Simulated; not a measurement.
# Te2, a composed functional: a self-consistent calculation at fixed positions

Program: an electronic-structure code (development build), plane waves with its own PAW datasets. The system is an isolated atom, molecule or cluster in a periodic box.

## Input

Lengths are in Å, energies in eV and positions fractional. Keys for the starting density, mixing and convergence are left out.

```yaml
crystal:
  lattice:
    - [11.10184, 0.0, 0.0]
    - [0.0, 10.522763, 0.0]
    - [0.0, 0.0, 13.968453]
  atoms:
    - { symbol: Te, position: [0.691942, 0.298321, 0.260638] }
    - { symbol: Te, position: [0.756153, 0.175604, 0.104931] }
kpoints:
  mp_grid: { grid: [1, 1, 1], shift: [0.0, 0.0, 0.0] }
magnetization:
  spin_polarized: false
scf:
  occupations: { method: fermi_dirac, width: 0.0869 }
  lower_state_search: "off"
hamiltonian:
  pseudopotentials: { kind: paw }
  xc: { exchange: r2scan, correlation: pbesol }
basis:
  ecutwfc: 500
```

## Result

- Free energy: -14006.6707 eV per cell, -7003.3354 eV per atom (its zero depends on the PAW datasets)
- Energy extrapolated to zero smearing: -14006.5503 eV per cell
- Valence electrons: 32
- k-points at the start of the run: 1
- Spin: not polarised

Electrons near each atom are the smooth valence density's integral over a sphere (radii in Å: Te 1.40). The spheres may overlap, only waves up to 11 Å⁻¹ are summed, and the values aren't ionic charges.

| Atom | Electrons |
|---|---|
| Te 1 | 13.96 |
| Te 2 | 13.96 |

Long-wave Fourier components of the smooth valence density, as its integral over the cell times exp(-iG·r), in electrons:

| h k l | d, Å | Re | Im |
|---|---|---|---|
| 0 0 1 | 13.969 | 11.2 | -25.0 |
| 1 0 0 | 11.102 | -4.85 | 29.5 |
| 0 1 0 | 10.523 | 2.30 | -28.0 |
| 1 0 1 | 8.691 | 23.6 | 15.7 |
| 1 0 -1 | 8.691 | -22.1 | 5.86 |
| 0 1 1 | 8.405 | -16.6 | -9.17 |
| 0 1 -1 | 8.405 | 27.6 | -9.77 |
| 1 1 0 | 7.637 | 27.6 | 6.89 |
| 1 -1 0 | 7.637 | -24.0 | -1.96 |
| 0 0 2 | 6.984 | -10.6 | -11.9 |
| 1 1 1 | 6.701 | 13.6 | -17.3 |
| 1 1 -1 | 6.701 | 4.73 | 26.4 |
| 1 -1 1 | 6.701 | -13.5 | 24.5 |
| 1 -1 -1 | 6.701 | -4.51 | -12.7 |

This state isn't known to be the ground state.
